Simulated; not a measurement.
# Ti10Sn4Co2, PBE: a self-consistent calculation at fixed positions

Program: an electronic-structure code (development build), plane waves with its own PAW datasets. The cell is a known structure type with other elements put in, then strained and with its atoms displaced. It was generated, and needn't be a real material.

## Input

Lengths are in Å, energies in eV and positions fractional. Keys for the starting density, mixing and convergence are left out.

```yaml
crystal:
  lattice:
    - [0.129114, -0.017603, 5.311275]
    - [5.536933, -5.251916, 2.802581]
    - [5.200898, 5.044994, -2.543954]
  atoms:
    - { symbol: Ti, position: [0.750834, 0.483172, 0.494096] }
    - { symbol: Ti, position: [0.249981, 0.489564, 0.528282] }
    - { symbol: Sn, position: [0.644903, 0.52133, 0.835123] }
    - { symbol: Sn, position: [0.182301, 0.161351, 0.539833] }
    - { symbol: Sn, position: [0.353542, 0.511771, 0.192919] }
    - { symbol: Sn, position: [0.836119, 0.803779, 0.525215] }
    - { symbol: Ti, position: [0.222791, 0.857585, 0.308193] }
    - { symbol: Ti, position: [0.064824, 0.705584, 0.849569] }
    - { symbol: Ti, position: [0.798186, 0.103399, 0.714293] }
    - { symbol: Ti, position: [0.891057, 0.326957, 0.154232] }
    - { symbol: Ti, position: [0.26004, 0.299935, 0.844184] }
    - { symbol: Ti, position: [0.469128, 0.822782, 0.709594] }
    - { symbol: Ti, position: [0.674049, 0.71989, 0.135878] }
    - { symbol: Ti, position: [0.590948, 0.154399, 0.259175] }
    - { symbol: Co, position: [0.219053, 0.996702, 0.981682] }
    - { symbol: Co, position: [0.74011, 0.977475, 0.998606] }
kpoints:
  mp_grid: { grid: [4, 3, 3], shift: [0.0, 0.0, 0.0] }
magnetization:
  spin_polarized: false
scf:
  occupations: { method: fermi_dirac }
  lower_state_search: "off"
hamiltonian:
  pseudopotentials: { kind: paw }
  xc: pbe
basis:
  ecutwfc: 420
```

## Result

- Free energy: -59346.8867 eV per cell, -3709.1804 eV per atom (its zero depends on the PAW datasets)
- Energy extrapolated to zero smearing: -59346.4917 eV per cell
- Valence electrons: 210
- k-points at the start of the run: 19
- Spin: not polarised

Electrons near each atom are the smooth valence density's integral over a sphere (radii in Å: Ti 1.40, Sn 1.40, Co 1.39). The spheres may overlap, only waves up to 11 Å⁻¹ are summed, and the values aren't ionic charges.

| Atom | Electrons |
|---|---|
| Ti 1 | 11.09 |
| Ti 2 | 11.01 |
| Sn 3 | 12.69 |
| Sn 4 | 12.59 |
| Sn 5 | 12.61 |
| Sn 6 | 12.67 |
| Ti 7 | 10.71 |
| Ti 8 | 10.97 |
| Ti 9 | 10.82 |
| Ti 10 | 10.76 |
| Ti 11 | 10.79 |
| Ti 12 | 11.03 |
| Ti 13 | 10.84 |
| Ti 14 | 10.72 |
| Co 15 | 16.58 |
| Co 16 | 16.64 |

Long-wave Fourier components of the smooth valence density, as its integral over the cell times exp(-iG·r), in electrons:

| h k l | d, Å | Re | Im |
|---|---|---|---|
| 0 1 0 | 7.567 | 9.01 | 8.49 |
| 0 0 1 | 7.277 | 12.8 | 8.48 |
| 0 1 1 | 5.361 | 14.8 | 7.14 |
| 0 1 -1 | 5.137 | 21.5 | -2.00 |
| 1 1 0 | 4.850 | 0.29 | -3.03 |
| 1 1 -1 | 4.725 | 3.62 | 8.56 |
| 1 0 0 | 4.705 | -2.95 | 3.86 |
| 1 0 -1 | 4.667 | -6.75 | -1.86 |
| 0 2 0 | 3.784 | 16.5 | 4.07 |
| 1 2 0 | 3.657 | -6.48 | 2.99 |
| 0 0 2 | 3.639 | 9.61 | -5.98 |
| 1 1 1 | 3.580 | 6.74 | -8.49 |
| 1 2 -1 | 3.567 | 7.17 | 5.36 |
| 1 -1 -1 | 3.493 | -0.67 | -10.3 |

This state isn't known to be the ground state.
